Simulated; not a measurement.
# SeTl2Cl6, PBEsol: a self-consistent calculation at fixed positions

Program: an electronic-structure code (development build), plane waves with its own PAW datasets. The cell is a known structure type with other elements put in, then strained and with its atoms displaced. It was generated, and needn't be a real material.

## Input

Lengths are in Å, energies in eV and positions fractional. Keys for the starting density, mixing and convergence are left out.

```yaml
crystal:
  lattice:
    - [-0.168898, 5.094595, 5.016955]
    - [4.817455, -0.091811, 4.939868]
    - [4.855128, 5.055181, -0.129484]
  atoms:
    - { symbol: Se, position: [0.004667, 0.994637, 0.996694] }
    - { symbol: Tl, position: [0.258039, 0.282028, 0.184593] }
    - { symbol: Tl, position: [0.796001, 0.7148, 0.736348] }
    - { symbol: Cl, position: [0.731858, 0.269439, 0.206688] }
    - { symbol: Cl, position: [0.311216, 0.737548, 0.233826] }
    - { symbol: Cl, position: [0.223559, 0.772676, 0.770189] }
    - { symbol: Cl, position: [0.743563, 0.273071, 0.732813] }
    - { symbol: Cl, position: [0.271876, 0.217339, 0.736781] }
    - { symbol: Cl, position: [0.795255, 0.761087, 0.198154] }
kpoints:
  mp_grid: { grid: [3, 3, 3], shift: [0.0, 0.5, 0.5] }
magnetization:
  spin_polarized: false
scf:
  occupations: { method: fermi_dirac }
  lower_state_search: "off"
hamiltonian:
  pseudopotentials: { kind: paw }
  xc: pbesol
basis:
  ecutwfc: 420
```

## Result

- Free energy: -34385.3895 eV per cell, -3820.5988 eV per atom (its zero depends on the PAW datasets)
- Energy extrapolated to zero smearing: -34385.3886 eV per cell
- Valence electrons: 84
- k-points at the start of the run: 14
- Spin: not polarised

Electrons near each atom are the smooth valence density's integral over a sphere (radii in Å: Se 1.40, Tl 1.40, Cl 1.28). The spheres may overlap, only waves up to 11 Å⁻¹ are summed, and the values aren't ionic charges.

| Atom | Electrons |
|---|---|
| Se 1 | 14.91 |
| Tl 2 | 11.07 |
| Tl 3 | 11.07 |
| Cl 4 | 6.15 |
| Cl 5 | 6.05 |
| Cl 6 | 6.22 |
| Cl 7 | 6.06 |
| Cl 8 | 6.13 |
| Cl 9 | 6.19 |

Long-wave Fourier components of the smooth valence density, as its integral over the cell times exp(-iG·r), in electrons:

| h k l | d, Å | Re | Im |
|---|---|---|---|
| 1 0 0 | 5.916 | 15.2 | -0.61 |
| 0 0 1 | 5.853 | 20.9 | 1.60 |
| 0 1 0 | 5.790 | 9.90 | 0.41 |
| 1 1 1 | 5.652 | 14.3 | 0.40 |
| 1 0 1 | 5.119 | 4.99 | 1.33 |
| 1 1 0 | 5.040 | 4.83 | 2.60 |
| 0 1 1 | 4.916 | 4.84 | 0.01 |
| 0 1 -1 | 3.611 | 17.9 | -2.82 |
| 1 0 -1 | 3.595 | 18.5 | -6.64 |
| 1 -1 0 | 3.594 | 18.5 | -7.02 |
| 2 1 1 | 3.571 | 19.4 | 4.00 |
| 1 1 2 | 3.500 | 18.2 | 6.60 |
| 1 2 1 | 3.448 | 19.0 | 0.47 |
| 2 0 1 | 3.097 | 7.46 | -1.01 |

This state isn't known to be the ground state.
